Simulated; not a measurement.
# PdBr, PBE: a self-consistent calculation at fixed positions

Program: an electronic-structure code (development build), plane waves with its own PAW datasets. The system is an isolated atom, molecule or cluster in a periodic box.

## Input

Lengths are in Å, energies in eV and positions fractional. Keys for the starting density, mixing and convergence are left out.

```yaml
crystal:
  lattice:
    - [10.615211, 0.0, 0.0]
    - [0.0, 8.056924, 0.0]
    - [0.0, 0.0, 9.016867]
  atoms:
    - { symbol: Pd, position: [0.156416, 0.822212, 0.362565] }
    - { symbol: Br, position: [0.922405, 0.998327, 0.289825] }
kpoints:
  mp_grid: { grid: [1, 1, 1], shift: [0.0, 0.0, 0.0] }
magnetization:
  spin_polarized: false
scf:
  occupations: { method: fermi_dirac }
  lower_state_search: "off"
hamiltonian:
  pseudopotentials: { kind: paw }
  xc: pbe
basis:
  ecutwfc: 420
```

## Result

- Free energy: -9752.9758 eV per cell, -4876.4879 eV per atom (its zero depends on the PAW datasets)
- Energy extrapolated to zero smearing: -9752.8255 eV per cell
- Valence electrons: 25
- k-points at the start of the run: 1
- Spin: not polarised

Electrons near each atom are the smooth valence density's integral over a sphere (radii in Å: Pd 1.40, Br 1.40). The spheres may overlap, only waves up to 11 Å⁻¹ are summed, and the values aren't ionic charges.

| Atom | Electrons |
|---|---|
| Pd 1 | 16.77 |
| Br 2 | 5.86 |

Long-wave Fourier components of the smooth valence density, as its integral over the cell times exp(-iG·r), in electrons:

| h k l | d, Å | Re | Im |
|---|---|---|---|
| 1 0 0 | 10.615 | 15.5 | -11.0 |
| 0 0 1 | 9.017 | -12.5 | -19.1 |
| 0 1 0 | 8.057 | 13.7 | 15.0 |
| 1 0 1 | 6.872 | -14.7 | -4.04 |
| 1 0 -1 | 6.872 | 0.34 | 20.1 |
| 1 1 0 | 6.418 | 21.1 | 4.95 |
| 1 -1 0 | 6.418 | -2.74 | -11.2 |
| 0 1 1 | 6.008 | 4.94 | -20.1 |
| 0 1 -1 | 6.008 | -16.8 | 1.60 |
| 2 0 0 | 5.308 | -2.78 | -9.81 |
| 1 1 1 | 5.229 | -7.00 | -18.0 |
| 1 1 -1 | 5.229 | -15.0 | 14.1 |
| 1 -1 1 | 5.229 | -3.96 | 9.23 |
| 1 -1 -1 | 5.229 | 11.6 | 6.75 |

This state isn't known to be the ground state.
